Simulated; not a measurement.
# CdN4, r2SCAN: a self-consistent calculation at fixed positions

Program: an electronic-structure code (development build), plane waves with its own PAW datasets. The system is an isolated atom, molecule or cluster in a periodic box.

## Input

Lengths are in Å, energies in eV and positions fractional. Keys for the starting density, mixing and convergence are left out.

```yaml
crystal:
  lattice:
    - [12.987978, 0.0, 0.0]
    - [0.0, 12.414408, 0.0]
    - [0.0, 0.0, 11.749598]
  atoms:
    - { symbol: Cd, position: [0.50070031, 0.500325652, 0.499768238] }
    - { symbol: "N", position: [0.589883043, 0.600284191, 0.422332353] }
    - { symbol: "N", position: [0.617936284, 0.417067691, 0.550836463] }
    - { symbol: "N", position: [0.410229963, 0.399715809, 0.577667647] }
    - { symbol: "N", position: [0.382063716, 0.581870596, 0.450947665] }
kpoints:
  mp_grid: { grid: [1, 1, 1], shift: [0.0, 0.0, 0.0] }
magnetization:
  spin_polarized: false
scf:
  occupations: { method: fermi_dirac, width: 0.0239 }
  lower_state_search: "off"
hamiltonian:
  pseudopotentials: { kind: paw }
  xc: r2scan
basis:
  ecutwfc: 500
```

## Result

- Free energy: -9782.1287 eV per cell, -1956.4257 eV per atom (its zero depends on the PAW datasets)
- Energy extrapolated to zero smearing: -9782.0620 eV per cell
- Valence electrons: 40
- k-points at the start of the run: 1
- Spin: not polarised

Electrons near each atom are the smooth valence density's integral over a sphere (radii in Å: Cd 1.40, N 1.02). The spheres may overlap, only waves up to 11 Å⁻¹ are summed, and the values aren't ionic charges.

| Atom | Electrons |
|---|---|
| Cd 1 | 19.76 |
| N 2 | 4.31 |
| N 3 | 4.30 |
| N 4 | 4.29 |
| N 5 | 4.30 |

Long-wave Fourier components of the smooth valence density, as its integral over the cell times exp(-iG·r), in electrons:

| h k l | d, Å | Re | Im |
|---|---|---|---|
| 1 0 0 | 12.988 | -34.8 | 0.09 |
| 0 1 0 | 12.414 | -35.7 | 0.01 |
| 0 0 1 | 11.750 | -37.1 | 0.03 |
| 1 1 0 | 8.974 | 31.5 | -0.09 |
| 1 -1 0 | 8.974 | 31.2 | -0.06 |
| 1 0 1 | 8.713 | 32.9 | -0.08 |
| 1 0 -1 | 8.713 | 32.1 | -0.06 |
| 0 1 1 | 8.534 | 37.5 | -0.03 |
| 0 1 -1 | 8.534 | 29.1 | -0.01 |
| 1 1 1 | 7.132 | -33.3 | 0.11 |
| 1 1 -1 | 7.132 | -26.3 | 0.06 |
| 1 -1 1 | 7.132 | -25.9 | 0.01 |
| 1 -1 -1 | 7.132 | -32.1 | 0.06 |
| 2 0 0 | 6.494 | 22.5 | -0.16 |

This state isn't known to be the ground state.
